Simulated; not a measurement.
# In2O6B2, r2SCAN: a self-consistent calculation at fixed positions

Program: an electronic-structure code (development build), plane waves with its own PAW datasets. The cell matches entry 2010257 of the Crystallography Open Database, at 1.013 times its volume per atom.

## Input

Lengths are in Å, energies in eV and positions fractional. Keys for the starting density, mixing and convergence are left out.

```yaml
crystal:
  lattice:
    - [2.42144, 4.194053, 0.0]
    - [-2.42144, 4.194053, 0.0]
    - [-2.42144, 1.398014, 5.168605]
  atoms:
    - { symbol: In, position: [0.0, 0.0, 0.0] }
    - { symbol: In, position: [0.5, 0.0, 0.5] }
    - { symbol: O, position: [0.9638, 0.7862, 0.75] }
    - { symbol: O, position: [0.25, 0.2138, 0.75] }
    - { symbol: O, position: [0.5362, 0.5, 0.75] }
    - { symbol: O, position: [0.0362, 0.2138, 0.25] }
    - { symbol: O, position: [0.75, 0.7862, 0.25] }
    - { symbol: O, position: [0.4638, 0.5, 0.25] }
    - { symbol: B, position: [0.25, 0.5, 0.75] }
    - { symbol: B, position: [0.75, 0.5, 0.25] }
kpoints:
  mp_grid: { grid: [5, 5, 4], shift: [0.0, 0.0, 0.0] }
magnetization:
  spin_polarized: false
scf:
  occupations: { method: fermi_dirac }
  lower_state_search: "off"
hamiltonian:
  pseudopotentials: { kind: paw }
  xc: r2scan
basis:
  ecutwfc: 500
```

## Result

- Free energy: -14955.5031 eV per cell, -1495.5503 eV per atom (its zero depends on the PAW datasets)
- Energy extrapolated to zero smearing: -14955.5031 eV per cell
- Valence electrons: 68
- k-points at the start of the run: 33
- Spin: not polarised

Electrons near each atom are the smooth valence density's integral over a sphere (radii in Å: In 1.40, O 0.95, B 1.15). The spheres may overlap, only waves up to 11 Å⁻¹ are summed, and the values aren't ionic charges.

| Atom | Electrons |
|---|---|
| In 1 | 11.53 |
| In 2 | 11.53 |
| O 3 | 5.92 |
| O 4 | 5.92 |
| O 5 | 5.92 |
| O 6 | 5.92 |
| O 7 | 5.92 |
| O 8 | 5.92 |
| B 9 | 5.19 |
| B 10 | 5.19 |

Long-wave Fourier components of the smooth valence density, as its integral over the cell times exp(-iG·r), in electrons:

| h k l | d, Å | Re | Im |
|---|---|---|---|
| 1 0 -1 | 3.689 | 8.82 | 0.00 |
| 1 1 1 | 3.689 | 8.82 | 0.00 |
| 0 1 0 | 3.689 | 8.82 | 0.00 |
| 0 1 2 | 2.847 | 21.2 | 0.00 |
| 1 0 1 | 2.847 | 21.2 | 0.00 |
| 1 1 -1 | 2.847 | 21.2 | 0.00 |
| 0 0 2 | 2.584 | -13.1 | 0.00 |
| 1 2 1 | 2.421 | 3.40 | 0.00 |
| 1 -1 -1 | 2.421 | 3.40 | 0.00 |
| 2 1 0 | 2.421 | 3.40 | 0.00 |
| 1 2 2 | 2.193 | 16.5 | 0.00 |
| 1 -1 0 | 2.193 | 16.5 | 0.00 |
| 1 -1 -2 | 2.193 | -16.5 | 0.00 |
| 2 1 1 | 2.193 | -16.5 | 0.00 |

This state isn't known to be the ground state.
